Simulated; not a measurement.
# AgNMn3, PBEsol: a self-consistent calculation at fixed positions

Program: an electronic-structure code (development build), plane waves with its own PAW datasets. The cell is strained, with displaced atoms. It was generated, and needn't be a real material.

## Input

Lengths are in Å, energies in eV and positions fractional. Keys for the starting density, mixing and convergence are left out.

```yaml
crystal:
  lattice:
    - [3.925488, -0.022394, 0.03103]
    - [-0.022394, 4.052372, -0.010308]
    - [0.03103, -0.010308, 3.96096]
  atoms:
    - { symbol: Ag, position: [0.014759, 0.073879, 0.971502] }
    - { symbol: "N", position: [0.496051, 0.501059, 0.511721] }
    - { symbol: Mn, position: [0.000322, 0.543166, 0.460835] }
    - { symbol: Mn, position: [0.476162, 0.034767, 0.54088] }
    - { symbol: Mn, position: [0.445257, 0.510825, 0.007465] }
kpoints:
  mp_grid: { grid: [5, 5, 5], shift: [0.0, 0.5, 0.0] }
magnetization:
  spin_polarized: false
scf:
  occupations: { method: gaussian, width: 0.1533 }
  lower_state_search: "off"
hamiltonian:
  pseudopotentials: { kind: paw }
  xc: pbesol
basis:
  ecutwfc: 420
```

## Result

- Free energy: -19505.3766 eV per cell, -3901.0753 eV per atom (its zero depends on the PAW datasets)
- Energy extrapolated to zero smearing: -19505.3262 eV per cell
- Valence electrons: 69
- k-points at the start of the run: 63
- Spin: not polarised

Electrons near each atom are the smooth valence density's integral over a sphere (radii in Å: Ag 1.40, N 1.02, Mn 1.40). The spheres may overlap, only waves up to 11 Å⁻¹ are summed, and the values aren't ionic charges.

| Atom | Electrons |
|---|---|
| Ag 1 | 18.30 |
| N 2 | 5.03 |
| Mn 3 | 14.81 |
| Mn 4 | 14.79 |
| Mn 5 | 14.87 |

Long-wave Fourier components of the smooth valence density, as its integral over the cell times exp(-iG·r), in electrons:

| h k l | d, Å | Re | Im |
|---|---|---|---|
| 0 1 0 | 4.052 | -2.41 | -5.28 |
| 0 0 1 | 3.961 | -0.48 | 2.50 |
| 1 0 0 | 3.925 | -0.23 | -7.33 |
| 0 1 -1 | 2.840 | 1.44 | -12.2 |
| 1 -1 0 | 2.835 | 4.54 | 2.19 |
| 0 1 1 | 2.825 | 5.84 | 1.87 |
| 1 0 1 | 2.810 | 5.72 | -5.54 |
| 1 1 0 | 2.804 | 3.32 | -0.14 |
| 1 0 -1 | 2.766 | 4.83 | -0.29 |
| 1 -1 1 | 2.322 | 29.9 | 13.6 |
| 1 1 1 | 2.297 | 31.4 | -4.52 |
| 1 -1 -1 | 2.289 | 30.0 | 10.5 |
| 1 1 -1 | 2.280 | 28.3 | -6.72 |
| 0 2 0 | 2.026 | 28.0 | -14.9 |

This state isn't known to be the ground state.
